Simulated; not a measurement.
# O6Nd2Al2, r2SCAN: a self-consistent calculation at fixed positions

Program: an electronic-structure code (development build), plane waves with its own PAW datasets. The cell is disordered. It was generated, and needn't be a real material.

## Input

Lengths are in Å, energies in eV and positions fractional. Keys for the starting density, mixing and convergence are left out.

```yaml
crystal:
  lattice:
    - [4.863598, 0.514419, -0.008068]
    - [0.622727, 5.209867, 0.63092]
    - [-0.131061, 0.725272, 4.606016]
  atoms:
    - { symbol: O, position: [0.616401, 0.456641, 0.793909] }
    - { symbol: O, position: [0.816195, 0.424425, 0.179126] }
    - { symbol: O, position: [0.087706, 0.174745, 0.505778] }
    - { symbol: O, position: [0.749705, 0.1781, 0.045638] }
    - { symbol: O, position: [0.51939, 0.730768, 0.20761] }
    - { symbol: O, position: [0.923123, 0.480036, 0.479886] }
    - { symbol: Nd, position: [0.725338, 0.917843, 0.557938] }
    - { symbol: Nd, position: [0.242652, 0.19223, 0.008407] }
    - { symbol: Al, position: [0.381373, 0.428795, 0.444143] }
    - { symbol: Al, position: [0.060019, 0.719939, 0.084843] }
kpoints:
  mp_grid: { grid: [4, 4, 4], shift: [0.0, 0.0, 0.5] }
magnetization:
  spin_polarized: false
scf:
  occupations: { method: fermi_dirac }
  lower_state_search: standard
hamiltonian:
  pseudopotentials: { kind: paw }
  xc: r2scan
basis:
  ecutwfc: 500
```

## Result

- Free energy: -19163.7858 eV per cell, -1916.3786 eV per atom (its zero depends on the PAW datasets)
- Energy extrapolated to zero smearing: -19163.4959 eV per cell
- Valence electrons: 70
- k-points at the start of the run: 32
- Spin: not polarised

Electrons near each atom are the smooth valence density's integral over a sphere (radii in Å: O 0.95, Nd 1.40, Al 1.40). The spheres may overlap, only waves up to 11 Å⁻¹ are summed, and the values aren't ionic charges.

| Atom | Electrons |
|---|---|
| O 1 | 5.64 |
| O 2 | 5.67 |
| O 3 | 5.70 |
| O 4 | 5.68 |
| O 5 | 5.69 |
| O 6 | 5.71 |
| Nd 7 | 11.71 |
| Nd 8 | 11.82 |
| Al 9 | 2.86 |
| Al 10 | 2.51 |

Long-wave Fourier components of the smooth valence density, as its integral over the cell times exp(-iG·r), in electrons:

| h k l | d, Å | Re | Im |
|---|---|---|---|
| 0 1 0 | 4.952 | -0.31 | -12.3 |
| 1 0 0 | 4.756 | 1.26 | 12.1 |
| 0 0 1 | 4.481 | 0.27 | -5.06 |
| 1 1 0 | 3.916 | -7.84 | -12.3 |
| 0 1 1 | 3.905 | -0.68 | -6.91 |
| 1 0 -1 | 3.394 | -6.44 | -5.37 |
| 1 1 1 | 3.207 | -1.03 | -0.95 |
| 1 0 1 | 3.143 | -7.11 | -7.14 |
| 1 -1 0 | 3.090 | 5.07 | 4.54 |
| 0 1 -1 | 2.941 | -2.77 | -9.60 |
| 1 -1 -1 | 2.859 | -3.92 | -13.8 |
| 1 1 -1 | 2.744 | 13.3 | -3.44 |
| 0 2 1 | 2.478 | -11.1 | -0.41 |
| 0 2 0 | 2.476 | -0.26 | -0.30 |

This state isn't known to be the ground state.
